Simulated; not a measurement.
# P4K4Pd2, r2SCAN: a self-consistent calculation at fixed positions

Program: an electronic-structure code (development build), plane waves with its own PAW datasets. The cell is strained, with displaced atoms. It was generated, and needn't be a real material.

## Input

Lengths are in Å, energies in eV and positions fractional. Keys for the starting density, mixing and convergence are left out.

```yaml
crystal:
  lattice:
    - [6.612044, 0.00766, -0.079114]
    - [3.297646, -6.784089, 0.221187]
    - [0.07345, 0.221383, -6.07604]
  atoms:
    - { symbol: P, position: [0.280144, 0.770543, 0.750748] }
    - { symbol: P, position: [0.711182, 0.228257, 0.250622] }
    - { symbol: P, position: [0.063397, 0.217942, 0.25736] }
    - { symbol: P, position: [0.942457, 0.77194, 0.750693] }
    - { symbol: K, position: [0.421465, 0.16534, 0.743501] }
    - { symbol: K, position: [0.581685, 0.841606, 0.250032] }
    - { symbol: Pd, position: [0.004982, 0.000841, 0.004629] }
    - { symbol: Pd, position: [0.006473, 0.995689, 0.502807] }
    - { symbol: K, position: [0.706377, 0.573755, 0.753762] }
    - { symbol: K, position: [0.281435, 0.428021, 0.251808] }
kpoints:
  mp_grid: { grid: [3, 3, 3], shift: [0.5, 0.0, 0.0] }
magnetization:
  spin_polarized: false
scf:
  occupations: { method: fermi_dirac }
  lower_state_search: "off"
hamiltonian:
  pseudopotentials: { kind: paw }
  xc: r2scan
basis:
  ecutwfc: 500
```

## Result

- Free energy: -23180.7679 eV per cell, -2318.0768 eV per atom (its zero depends on the PAW datasets)
- Energy extrapolated to zero smearing: -23180.7606 eV per cell
- Valence electrons: 92
- k-points at the start of the run: 14
- Spin: not polarised

Electrons near each atom are the smooth valence density's integral over a sphere (radii in Å: P 1.39, K 1.40, Pd 1.40). The spheres may overlap, only waves up to 11 Å⁻¹ are summed, and the values aren't ionic charges.

| Atom | Electrons |
|---|---|
| P 1 | 4.71 |
| P 2 | 4.61 |
| P 3 | 4.69 |
| P 4 | 4.66 |
| K 5 | 7.81 |
| K 6 | 7.82 |
| Pd 7 | 17.57 |
| Pd 8 | 17.34 |
| K 9 | 8.02 |
| K 10 | 8.02 |

Long-wave Fourier components of the smooth valence density, as the integral over the cell of the density times exp(-iG·r), in electrons:

| h k l | d, Å | Re | Im |
|---|---|---|---|
| 0 1 0 | 6.774 | 29.7 | 0.30 |
| 0 0 1 | 6.062 | -0.45 | -0.20 |
| 1 0 0 | 5.944 | 21.3 | -1.34 |
| 1 1 0 | 5.939 | 21.7 | -0.29 |
| 0 1 -1 | 4.695 | 7.67 | 0.68 |
| 1 0 1 | 4.364 | -2.61 | 0.05 |
| 0 1 1 | 4.358 | -7.39 | -0.55 |
| 1 1 -1 | 4.266 | -2.24 | -0.97 |
| 1 1 1 | 4.218 | 2.67 | -0.12 |
| 1 0 -1 | 4.133 | 2.84 | 0.97 |
| 1 -1 0 | 3.731 | 31.3 | -1.22 |
| 1 2 0 | 3.727 | 31.0 | -0.30 |
| 0 2 0 | 3.387 | 18.7 | 0.40 |
| 2 1 0 | 3.305 | 41.2 | -1.36 |

This state isn't known to be the ground state.
